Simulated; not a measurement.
# BNC2O2H4, PBE: a self-consistent calculation at fixed positions

Program: an electronic-structure code (development build), plane waves with its own PAW datasets. The system is an isolated atom, molecule or cluster in a periodic box.

## Input

Lengths are in Å, energies in eV and positions fractional. Keys for the starting density, mixing and convergence are left out.

```yaml
crystal:
  lattice:
    - [11.320617, 0.0, 0.0]
    - [0.0, 10.649714, 0.0]
    - [0.0, 0.0, 11.630413]
  atoms:
    - { symbol: B, position: [0.424344301, 0.404045333, 0.582056105] }
    - { symbol: "N", position: [0.535015465, 0.387871063, 0.498756239] }
    - { symbol: C, position: [0.567003424, 0.519783345, 0.470154782] }
    - { symbol: O, position: [0.668632216, 0.571529233, 0.525161442] }
    - { symbol: C, position: [0.512503995, 0.586913487, 0.396125943] }
    - { symbol: O, position: [0.452510877, 0.647756944, 0.322541223] }
    - { symbol: H, position: [0.331367784, 0.420309829, 0.542078301] }
    - { symbol: H, position: [0.436007105, 0.399162296, 0.677458777] }
    - { symbol: H, position: [0.497344271, 0.352243056, 0.424350219] }
    - { symbol: H, position: [0.637611303, 0.616017725, 0.592324597] }
kpoints:
  mp_grid: { grid: [1, 1, 1], shift: [0.0, 0.0, 0.0] }
magnetization:
  spin_polarized: false
scf:
  occupations: { method: gaussian, width: 0.1066 }
  lower_state_search: "off"
hamiltonian:
  pseudopotentials: { kind: paw }
  xc: pbe
basis:
  ecutwfc: 420
```

## Result

- Free energy: -2235.7403 eV per cell, -223.5740 eV per atom (its zero depends on the PAW datasets)
- Energy extrapolated to zero smearing: -2235.7403 eV per cell
- Valence electrons: 32
- k-points at the start of the run: 1
- Spin: not polarised

Electrons near each atom are the smooth valence density's integral over a sphere (radii in Å: B 1.15, N 1.02, C 1.06, O 0.95, H 0.66). The spheres may overlap, only waves up to 11 Å⁻¹ are summed, and the values aren't ionic charges.

| Atom | Electrons |
|---|---|
| B 1 | 3.36 |
| N 2 | 5.27 |
| C 3 | 4.92 |
| O 4 | 5.91 |
| C 5 | 4.87 |
| O 6 | 5.76 |
| H 7 | 0.82 |
| H 8 | 0.86 |
| H 9 | 0.93 |
| H 10 | 1.02 |

Long-wave Fourier components of the smooth valence density, as its integral over the cell times exp(-iG·r), in electrons:

| h k l | d, Å | Re | Im |
|---|---|---|---|
| 0 0 1 | 11.630 | -25.5 | -4.93 |
| 1 0 0 | 11.321 | -25.8 | 4.56 |
| 0 1 0 | 10.650 | -24.7 | 3.80 |
| 1 0 1 | 8.112 | 19.0 | -0.15 |
| 1 0 -1 | 8.112 | 21.1 | -11.1 |
| 0 1 1 | 7.854 | 26.1 | 1.58 |
| 0 1 -1 | 7.854 | 14.5 | -3.99 |
| 1 1 0 | 7.757 | 17.5 | -7.05 |
| 1 -1 0 | 7.757 | 21.7 | -2.00 |
| 1 1 1 | 6.453 | -18.3 | -0.32 |
| 1 1 -1 | 6.453 | -8.22 | 10.8 |
| 1 -1 1 | 6.453 | -12.1 | 3.89 |
| 1 -1 -1 | 6.453 | -24.2 | 6.08 |
| 0 0 2 | 5.815 | 12.8 | 3.92 |

This state isn't known to be the ground state.
